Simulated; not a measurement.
# F2Ba2O2Pd, PBE with spin-orbit coupling: a self-consistent calculation at fixed positions

Program: an electronic-structure code (development build), plane waves with its own PAW datasets. The cell is strained, with displaced atoms. It was generated, and needn't be a real material.

## Input

Lengths are in Å, energies in eV and positions fractional. Keys for the starting density, mixing and convergence are left out.

```yaml
crystal:
  lattice:
    - [0.035144, 4.03091, 0.088696]
    - [4.341338, 0.035144, 0.049667]
    - [2.103984, 1.882558, -7.010615]
  atoms:
    - { symbol: F, position: [0.755904, 0.241663, 0.483357] }
    - { symbol: F, position: [0.20986, 0.783502, 0.476528] }
    - { symbol: Ba, position: [0.332317, 0.373998, 0.251708] }
    - { symbol: Ba, position: [0.633587, 0.638597, 0.712494] }
    - { symbol: O, position: [0.523583, 0.033563, 0.984418] }
    - { symbol: O, position: [0.010783, 0.502175, 0.005453] }
    - { symbol: Pd, position: [0.98378, 0.971454, 0.992974], spin: 1, spin_axis: [0.27839, 0.24909, -0.92761] }
kpoints:
  mp_grid: { grid: [5, 4, 3], shift: [0.0, 0.5, 0.5] }
magnetization:
  noncollinear: true
  spin_orbit: true
scf:
  occupations: { method: fermi_dirac }
hamiltonian:
  pseudopotentials: { kind: paw_fr }
  xc: pbe
basis:
  ecutwfc: 420
```

## Result

- Free energy: -21641.8583 eV per cell, -3091.6940 eV per atom (its zero depends on the PAW datasets)
- Energy extrapolated to zero smearing: -21641.8335 eV per cell
- Valence electrons: 64
- k-points at the start of the run: 60
- Spin: spinor wavefunctions, with every site's spin moment under 0.01 μB

Electrons near each atom are the smooth valence density's integral over a sphere (radii in Å: F 0.96, Ba 1.40, O 0.95, Pd 1.40). The spheres may overlap, only waves up to 11 Å⁻¹ are summed, and the values aren't ionic charges.

| Atom | Electrons |
|---|---|
| F 1 | 6.71 |
| F 2 | 6.71 |
| Ba 3 | 7.45 |
| Ba 4 | 7.38 |
| O 5 | 5.65 |
| O 6 | 5.61 |
| Pd 7 | 17.50 |

Long-wave Fourier components of the smooth valence density, as the integral over the cell of the density times exp(-iG·r), in electrons:

| h k l | d, Å | Re | Im |
|---|---|---|---|
| 0 0 1 | 7.073 | 12.6 | -0.88 |
| 0 1 0 | 4.176 | 7.91 | 1.62 |
| 0 1 1 | 4.123 | 5.12 | 2.24 |
| 1 0 0 | 3.918 | 9.42 | 1.32 |
| 1 0 1 | 3.831 | 4.17 | -0.37 |
| 0 0 2 | 3.537 | 25.7 | 2.83 |
| 0 1 -1 | 3.230 | 16.5 | -0.53 |
| 0 1 2 | 3.158 | 18.8 | 4.83 |
| 1 0 -1 | 3.130 | 17.2 | 1.62 |
| 1 0 2 | 3.000 | 18.3 | 3.80 |
| 1 1 1 | 2.976 | -2.07 | 4.92 |
| 1 -1 0 | 2.929 | -1.34 | -1.96 |
| 1 1 0 | 2.791 | 11.7 | 5.17 |
| 1 -1 -1 | 2.721 | 11.0 | -0.51 |

This state isn't known to be the ground state.
